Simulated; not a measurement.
# Ni2TmSi2, r2SCAN: a self-consistent calculation at fixed positions

Program: an electronic-structure code (development build), plane waves with its own PAW datasets. The cell is a slab in vacuum. It was generated, and needn't be a real material.

## Input

Lengths are in Å, energies in eV and positions fractional. Keys for the starting density, mixing and convergence are left out.

```yaml
crystal:
  lattice:
    - [5.517444, 0.0, 0.0]
    - [1.512617, 3.846574, 0.0]
    - [0.0, 0.0, 16.505444]
  atoms:
    - { symbol: Ni, position: [0.578485, 0.701303, 0.026635] }
    - { symbol: Ni, position: [0.703524, 0.177388, 0.134476] }
    - { symbol: Tm, position: [0.233781, 0.891523, 0.189503] }
    - { symbol: Si, position: [0.852826, 0.532846, 0.122194] }
    - { symbol: Si, position: [0.354935, 0.343295, 0.059441] }
kpoints:
  mp_grid: { grid: [4, 5, 1], shift: [0.0, 0.0, 0.0] }
magnetization:
  spin_polarized: false
scf:
  occupations: { method: fermi_dirac }
  lower_state_search: standard
hamiltonian:
  pseudopotentials: { kind: paw }
  xc: r2scan
basis:
  ecutwfc: 500
```

## Result

- Free energy: -25888.5661 eV per cell, -5177.7132 eV per atom (its zero depends on the PAW datasets)
- Energy extrapolated to zero smearing: -25888.3708 eV per cell
- Valence electrons: 67
- k-points at the start of the run: 11
- Spin: not polarised

Electrons near each atom are the smooth valence density's integral over a sphere (radii in Å: Ni 1.38, Tm 1.40, Si 1.40). The spheres may overlap, only waves up to 11 Å⁻¹ are summed, and the values aren't ionic charges.

| Atom | Electrons |
|---|---|
| Ni 1 | 17.62 |
| Ni 2 | 18.08 |
| Tm 3 | 20.81 |
| Si 4 | 4.00 |
| Si 5 | 3.35 |

Long-wave Fourier components of the smooth valence density, as the integral over the cell of the density times exp(-iG·r), in electrons:

| h k l | d, Å | Re | Im |
|---|---|---|---|
| 0 0 1 | 16.505 | 44.2 | -41.3 |
| 0 0 2 | 8.253 | 1.32 | -43.5 |
| 0 0 3 | 5.502 | -18.2 | -13.6 |
| 1 0 0 | 5.135 | -16.9 | 3.91 |
| 1 0 1 | 4.903 | -20.7 | 13.6 |
| 1 0 -1 | 4.903 | -12.4 | 6.54 |
| 1 0 2 | 4.360 | -9.65 | 24.5 |
| 1 0 -2 | 4.360 | -19.8 | 9.87 |
| 0 0 4 | 4.126 | -4.04 | 10.3 |
| 0 1 0 | 3.847 | 13.1 | 10.7 |
| 1 1 0 | 3.822 | 19.0 | -16.5 |
| 1 0 3 | 3.754 | 7.83 | 18.7 |
| 1 0 -3 | 3.754 | -29.3 | -0.92 |
| 0 1 1 | 3.746 | 5.20 | -7.18 |

This state isn't known to be the ground state. Spin polarisation was switched off, and a magnetic state may lie much lower.
